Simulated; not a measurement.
# B2N3Ce3Ni2, PBE: a self-consistent calculation at fixed positions

Program: an electronic-structure code (development build), plane waves with its own PAW datasets. The cell is strained, with displaced atoms. It was generated, and needn't be a real material.

## Input

Lengths are in Å, energies in eV and positions fractional. Keys for the starting density, mixing and convergence are left out.

```yaml
crystal:
  lattice:
    - [-0.017994, 3.667821, 0.173035]
    - [3.67579, -0.017994, 0.004631]
    - [1.815784, 1.334968, -9.917586]
  atoms:
    - { symbol: B, position: [0.220463, 0.183678, 0.611416] }
    - { symbol: B, position: [0.825066, 0.770739, 0.405972] }
    - { symbol: "N", position: [0.034292, 0.101354, 0.771676] }
    - { symbol: "N", position: [0.887581, 0.853461, 0.251068] }
    - { symbol: Ce, position: [0.388089, 0.421467, 0.255593] }
    - { symbol: Ce, position: [0.559663, 0.610772, 0.740384] }
    - { symbol: "N", position: [0.536973, 0.514921, 0.993636] }
    - { symbol: Ce, position: [0.994768, 0.026527, 0.007478] }
    - { symbol: Ni, position: [0.248291, 0.732184, 0.504799] }
    - { symbol: Ni, position: [0.832618, 0.266946, 0.496403] }
kpoints:
  mp_grid: { grid: [5, 5, 2], shift: [0.0, 0.5, 0.0] }
magnetization:
  spin_polarized: false
scf:
  occupations: { method: fermi_dirac }
  lower_state_search: "off"
hamiltonian:
  pseudopotentials: { kind: paw }
  xc: pbe
basis:
  ecutwfc: 420
```

## Result

- Free energy: -32878.9909 eV per cell, -3287.8991 eV per atom (its zero depends on the PAW datasets)
- Energy extrapolated to zero smearing: -32878.7674 eV per cell
- Valence electrons: 93
- k-points at the start of the run: 26
- Spin: not polarised

Electrons near each atom are the smooth valence density's integral over a sphere (radii in Å: B 1.15, N 1.02, Ce 1.40, Ni 1.38). The spheres may overlap, only waves up to 11 Å⁻¹ are summed, and the values aren't ionic charges.

| Atom | Electrons |
|---|---|
| B 1 | 3.14 |
| B 2 | 3.47 |
| N 3 | 4.86 |
| N 4 | 4.97 |
| Ce 5 | 9.45 |
| Ce 6 | 9.45 |
| N 7 | 4.73 |
| Ce 8 | 9.43 |
| Ni 9 | 18.29 |
| Ni 10 | 18.30 |

Long-wave Fourier components of the smooth valence density, as its integral over the cell times exp(-iG·r), in electrons:

| h k l | d, Å | Re | Im |
|---|---|---|---|
| 0 0 1 | 9.972 | -24.1 | 0.01 |
| 0 0 2 | 4.986 | 21.1 | 0.02 |
| 1 0 0 | 3.658 | 7.31 | -1.00 |
| 0 1 0 | 3.617 | -4.76 | 1.29 |
| 0 1 1 | 3.613 | 5.25 | 0.05 |
| 1 0 1 | 3.535 | -5.24 | 1.93 |
| 1 0 -1 | 3.341 | -5.56 | 3.82 |
| 0 0 3 | 3.324 | -18.2 | 0.21 |
| 0 1 -1 | 3.221 | 4.47 | -2.28 |
| 0 1 2 | 3.212 | 1.68 | -2.07 |
| 1 0 2 | 3.080 | 7.39 | 0.40 |
| 1 0 -2 | 2.833 | 12.3 | -2.09 |
| 0 1 -2 | 2.708 | -0.43 | -1.32 |
| 0 1 3 | 2.699 | 1.46 | -1.10 |

This state isn't known to be the ground state.
